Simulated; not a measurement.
# In4S8Mn2, r2SCAN: a self-consistent calculation at fixed positions

Program: an electronic-structure code (development build), plane waves with its own PAW datasets. The cell is strained, with displaced atoms. It was generated, and needn't be a real material.

## Input

Lengths are in Å, energies in eV and positions fractional. Keys for the starting density, mixing and convergence are left out.

```yaml
crystal:
  lattice:
    - [0.108633, 5.311661, 5.255906]
    - [5.170624, 0.074318, 5.290221]
    - [5.198382, 5.373734, 0.04656]
  atoms:
    - { symbol: In, position: [0.645982, 0.638829, 0.622887] }
    - { symbol: In, position: [0.109119, 0.607199, 0.663023] }
    - { symbol: In, position: [0.61432, 0.614411, 0.151102] }
    - { symbol: In, position: [0.628171, 0.106831, 0.637123] }
    - { symbol: S, position: [0.355641, 0.39482, 0.377807] }
    - { symbol: S, position: [0.377422, 0.886043, 0.86847] }
    - { symbol: S, position: [0.38776, 0.371001, 0.840012] }
    - { symbol: S, position: [0.857292, 0.385751, 0.88448] }
    - { symbol: S, position: [0.879397, 0.378948, 0.362855] }
    - { symbol: S, position: [0.870706, 0.880121, 0.867321] }
    - { symbol: S, position: [0.385088, 0.872429, 0.370383] }
    - { symbol: S, position: [0.869854, 0.885975, 0.38991] }
    - { symbol: Mn, position: [0.012276, 0.001662, 0.993887] }
    - { symbol: Mn, position: [0.23581, 0.283875, 0.2389] }
kpoints:
  mp_grid: { grid: [3, 3, 3], shift: [0.0, 0.5, 0.5] }
magnetization:
  spin_polarized: false
scf:
  occupations: { method: fermi_dirac }
  lower_state_search: "off"
hamiltonian:
  pseudopotentials: { kind: paw }
  xc: r2scan
basis:
  ecutwfc: 500
```

## Result

- Free energy: -37506.2124 eV per cell, -2679.0152 eV per atom (its zero depends on the PAW datasets)
- Energy extrapolated to zero smearing: -37506.0377 eV per cell
- Valence electrons: 130
- k-points at the start of the run: 14
- Spin: not polarised

Electrons near each atom are the smooth valence density's integral over a sphere (radii in Å: In 1.40, S 1.32, Mn 1.40). The spheres may overlap, only waves up to 11 Å⁻¹ are summed, and the values aren't ionic charges.

| Atom | Electrons |
|---|---|
| In 1 | 11.48 |
| In 2 | 11.55 |
| In 3 | 11.53 |
| In 4 | 11.63 |
| S 5 | 5.46 |
| S 6 | 5.54 |
| S 7 | 5.48 |
| S 8 | 5.50 |
| S 9 | 5.51 |
| S 10 | 5.45 |
| S 11 | 5.35 |
| S 12 | 5.48 |
| Mn 13 | 14.50 |
| Mn 14 | 14.52 |

Long-wave Fourier components of the smooth valence density, as the integral over the cell of the density times exp(-iG·r), in electrons:

| h k l | d, Å | Re | Im |
|---|---|---|---|
| 1 1 1 | 6.125 | -1.78 | -5.69 |
| 0 0 1 | 6.051 | -0.97 | 4.32 |
| 0 1 0 | 6.009 | -4.73 | 2.54 |
| 1 0 0 | 5.955 | -0.06 | 3.04 |
| 1 0 1 | 5.304 | 0.18 | -2.53 |
| 1 1 0 | 5.249 | -4.21 | 0.51 |
| 0 1 1 | 5.128 | -0.87 | 2.43 |
| 1 1 2 | 3.736 | 23.4 | -0.01 |
| 2 1 1 | 3.735 | 23.4 | 1.17 |
| 0 1 -1 | 3.727 | 22.4 | -6.09 |
| 1 2 1 | 3.697 | 22.8 | -0.98 |
| 1 0 -1 | 3.640 | 23.5 | -4.94 |
| 1 -1 0 | 3.640 | 22.3 | 4.08 |
| 2 1 2 | 3.216 | 18.4 | -24.2 |

This state isn't known to be the ground state. Spin polarisation was switched off, and a magnetic state may lie much lower.
